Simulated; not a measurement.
# Ni3CoO2Cl4, a composed functional: a self-consistent calculation at fixed positions

Program: an electronic-structure code (development build), plane waves with its own PAW datasets. The cell is a crystal's, with a point defect. It was generated, and needn't be a real material.

## Input

Lengths are in Å, energies in eV and positions fractional. Keys for the starting density, mixing and convergence are left out.

```yaml
crystal:
  lattice:
    - [0.003362, 4.780176, 3.777048]
    - [0.043818, -4.534348, 3.460687]
    - [4.530507, -0.143344, -3.588206]
  atoms:
    - { symbol: Ni, position: [0.990811, 0.982393, 0.990575] }
    - { symbol: Ni, position: [0.502949, 0.005634, 0.502194] }
    - { symbol: Co, position: [0.512132, 0.014684, 0.009976] }
    - { symbol: Ni, position: [0.511108, 0.510636, 0.509563] }
    - { symbol: O, position: [0.367999, 0.119191, 0.249538] }
    - { symbol: O, position: [0.622971, 0.872986, 0.743872] }
    - { symbol: Cl, position: [0.08346, 0.836672, 0.658625] }
    - { symbol: Cl, position: [0.674929, 0.428583, 0.860323] }
    - { symbol: Cl, position: [0.916821, 0.167739, 0.3419] }
    - { symbol: Cl, position: [0.321015, 0.56699, 0.14611] }
kpoints:
  mp_grid: { grid: [4, 4, 4], shift: [0.0, 0.0, 0.5] }
magnetization:
  spin_polarized: false
scf:
  occupations: { method: fermi_dirac }
  lower_state_search: "off"
hamiltonian:
  pseudopotentials: { kind: paw }
  xc:
    exchange: { pbe: { weight: 1.0, kappa: 0.752, mu: 0.1921 } }
    correlation: pbesol
basis:
  ecutwfc: 420
```

## Result

- Free energy: -28057.3303 eV per cell, -2805.7330 eV per atom (its zero depends on the PAW datasets)
- Energy extrapolated to zero smearing: -28057.2047 eV per cell
- Valence electrons: 111
- k-points at the start of the run: 32
- Spin: not polarised

Electrons near each atom are the smooth valence density's integral over a sphere (radii in Å: Ni 1.38, Co 1.39, O 0.95, Cl 1.28). The spheres may overlap, only waves up to 11 Å⁻¹ are summed, and the values aren't ionic charges.

| Atom | Electrons |
|---|---|
| Ni 1 | 18.13 |
| Ni 2 | 18.54 |
| Co 3 | 17.12 |
| Ni 4 | 18.47 |
| O 5 | 5.75 |
| O 6 | 5.80 |
| Cl 7 | 6.31 |
| Cl 8 | 6.33 |
| Cl 9 | 6.33 |
| Cl 10 | 6.32 |

Long-wave Fourier components of the smooth valence density, as its integral over the cell times exp(-iG·r), in electrons:

| h k l | d, Å | Re | Im |
|---|---|---|---|
| 1 0 0 | 4.965 | -33.7 | 3.17 |
| 1 0 -1 | 4.942 | 35.6 | 0.14 |
| 0 1 0 | 4.758 | 33.8 | 0.86 |
| 0 1 -1 | 4.691 | 33.0 | 0.25 |
| 1 -1 0 | 4.649 | 1.37 | -1.37 |
| 0 0 1 | 4.554 | -0.42 | 1.03 |
| 1 1 -1 | 3.612 | 0.91 | 3.56 |
| 1 -1 -1 | 3.269 | -2.39 | -3.35 |
| 1 -1 1 | 3.238 | 4.48 | 1.36 |
| 2 0 -1 | 2.951 | -23.1 | 0.39 |
| 1 1 0 | 2.849 | 3.07 | 2.80 |
| 1 1 -2 | 2.811 | -0.70 | 1.13 |
| 2 -1 -1 | 2.784 | 22.2 | -0.95 |
| 2 -1 0 | 2.779 | 21.4 | 0.08 |

This state isn't known to be the ground state.
